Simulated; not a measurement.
# F8Sn4, PBE: a self-consistent calculation at fixed positions

Program: an electronic-structure code (development build), plane waves with its own PAW datasets. The cell matches entry 1527293 of the Crystallography Open Database, at 1.000 times its volume per atom.

## Input

Lengths are in Å, energies in eV and positions fractional. Keys for the starting density, mixing and convergence are left out.

```yaml
crystal:
  lattice:
    - [4.988058, 0.0, 0.0]
    - [0.0, 5.138333, 0.0]
    - [0.0, 0.0, 8.476269]
  atoms:
    - { symbol: F, position: [0.541, 0.163, 0.996] }
    - { symbol: F, position: [0.959, 0.837, 0.496] }
    - { symbol: F, position: [0.041, 0.337, 0.004] }
    - { symbol: F, position: [0.459, 0.663, 0.504] }
    - { symbol: Sn, position: [0.274, 0.023, 0.13] }
    - { symbol: Sn, position: [0.226, 0.977, 0.63] }
    - { symbol: Sn, position: [0.774, 0.477, 0.87] }
    - { symbol: Sn, position: [0.726, 0.523, 0.37] }
    - { symbol: F, position: [0.378, 0.202, 0.385] }
    - { symbol: F, position: [0.122, 0.798, 0.885] }
    - { symbol: F, position: [0.878, 0.298, 0.615] }
    - { symbol: F, position: [0.622, 0.702, 0.115] }
kpoints:
  mp_grid: { grid: [4, 4, 2], shift: [0.5, 0.5, 0.0] }
magnetization:
  spin_polarized: false
scf:
  occupations: { method: fermi_dirac }
  lower_state_search: "off"
hamiltonian:
  pseudopotentials: { kind: paw }
  xc: pbe
basis:
  ecutwfc: 420
```

## Result

- Free energy: -30566.3615 eV per cell, -2547.1968 eV per atom (its zero depends on the PAW datasets)
- Energy extrapolated to zero smearing: -30566.3615 eV per cell
- Valence electrons: 112
- k-points at the start of the run: 8
- Spin: not polarised

Electrons near each atom are the smooth valence density's integral over a sphere (radii in Å: F 0.96, Sn 1.40). The spheres may overlap, only waves up to 11 Å⁻¹ are summed, and the values aren't ionic charges.

| Atom | Electrons |
|---|---|
| F 1 | 6.79 |
| F 2 | 6.79 |
| F 3 | 6.79 |
| F 4 | 6.79 |
| Sn 5 | 12.27 |
| Sn 6 | 12.27 |
| Sn 7 | 12.27 |
| Sn 8 | 12.27 |
| F 9 | 6.67 |
| F 10 | 6.67 |
| F 11 | 6.67 |
| F 12 | 6.67 |

Long-wave Fourier components of the smooth valence density, as its integral over the cell times exp(-iG·r), in electrons:

| h k l | d, Å | Re | Im |
|---|---|---|---|
| 0 1 1 | 4.394 | 0.00 | -7.23 |
| 0 1 -1 | 4.394 | 0.00 | -7.23 |
| 1 0 1 | 4.299 | 0.00 | 15.5 |
| 1 0 -1 | 4.299 | 0.00 | -15.5 |
| 0 0 2 | 4.238 | 25.3 | 0.00 |
| 1 1 0 | 3.579 | 0.00 | -37.9 |
| 1 -1 0 | 3.579 | 0.00 | -37.9 |
| 1 1 1 | 3.297 | -11.2 | 13.7 |
| 1 1 -1 | 3.297 | -11.2 | -13.7 |
| 1 -1 1 | 3.297 | -11.2 | -13.7 |
| 1 -1 -1 | 3.297 | -11.2 | 13.7 |
| 0 1 2 | 3.269 | 0.00 | -26.9 |
| 0 1 -2 | 3.269 | 0.00 | 26.9 |
| 1 0 2 | 3.230 | -18.3 | 0.00 |

This state isn't known to be the ground state.
